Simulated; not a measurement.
# Ba2Sb2Li2, PBE with spin-orbit coupling: a self-consistent calculation at fixed positions

Program: an electronic-structure code (development build), plane waves with its own PAW datasets. The cell is strained, with displaced atoms. It was generated, and needn't be a real material.

## Input

Lengths are in Å, energies in eV and positions fractional. Keys for the starting density, mixing and convergence are left out.

```yaml
crystal:
  lattice:
    - [4.884539, 0.002776, 0.01433]
    - [-2.439866, 4.215562, -0.012804]
    - [0.026371, -0.011982, 8.973495]
  atoms:
    - { symbol: Ba, position: [0.916178, 0.965233, 0.012428] }
    - { symbol: Ba, position: [0.02726, 0.986283, 0.506495] }
    - { symbol: Sb, position: [0.701902, 0.410444, 0.222965] }
    - { symbol: Sb, position: [0.392081, 0.704119, 0.764778] }
    - { symbol: Li, position: [0.366511, 0.709803, 0.277428] }
    - { symbol: Li, position: [0.707174, 0.403404, 0.765226] }
kpoints:
  mp_grid: { grid: [4, 4, 2], shift: [0.0, 0.0, 0.0] }
magnetization:
  noncollinear: true
  spin_orbit: true
scf:
  occupations: { method: gaussian, width: 0.1832 }
hamiltonian:
  pseudopotentials: { kind: paw_fr }
  xc: pbe
basis:
  ecutwfc: 420
```

## Result

- Free energy: -25296.5677 eV per cell, -4216.0946 eV per atom (its zero depends on the PAW datasets)
- Energy extrapolated to zero smearing: -25296.5677 eV per cell
- Valence electrons: 56
- k-points at the start of the run: 20
- Spin: spinor wavefunctions, with every site's spin moment under 0.01 μB

Electrons near each atom are the smooth valence density's integral over a sphere (radii in Å: Ba 1.40, Sb 1.40, Li 1.40). The spheres may overlap, only waves up to 11 Å⁻¹ are summed, and the values aren't ionic charges.

| Atom | Electrons |
|---|---|
| Ba 1 | 7.44 |
| Ba 2 | 7.35 |
| Sb 3 | 13.25 |
| Sb 4 | 13.23 |
| Li 5 | 2.65 |
| Li 6 | 2.69 |

Long-wave Fourier components of the smooth valence density, as the integral over the cell of the density times exp(-iG·r), in electrons:

| h k l | d, Å | Re | Im |
|---|---|---|---|
| 0 0 1 | 8.973 | 3.51 | -0.14 |
| 0 0 2 | 4.487 | -15.3 | -1.96 |
| 1 0 0 | 4.229 | -4.06 | 6.07 |
| 1 -1 0 | 4.225 | 1.44 | -0.42 |
| 0 1 0 | 4.217 | -4.31 | 7.37 |
| 1 -1 1 | 3.832 | -17.1 | 0.36 |
| 1 0 1 | 3.831 | 11.8 | 0.37 |
| 0 1 -1 | 3.821 | 10.6 | -4.38 |
| 1 0 -1 | 3.820 | -15.2 | 9.36 |
| 1 -1 -1 | 3.813 | 15.5 | 2.47 |
| 0 1 1 | 3.813 | -14.6 | 4.69 |
| 1 -1 2 | 3.086 | 9.49 | -0.65 |
| 1 0 2 | 3.083 | 22.0 | -3.65 |
| 0 1 -2 | 3.077 | 22.2 | -4.47 |

This state isn't known to be the ground state.
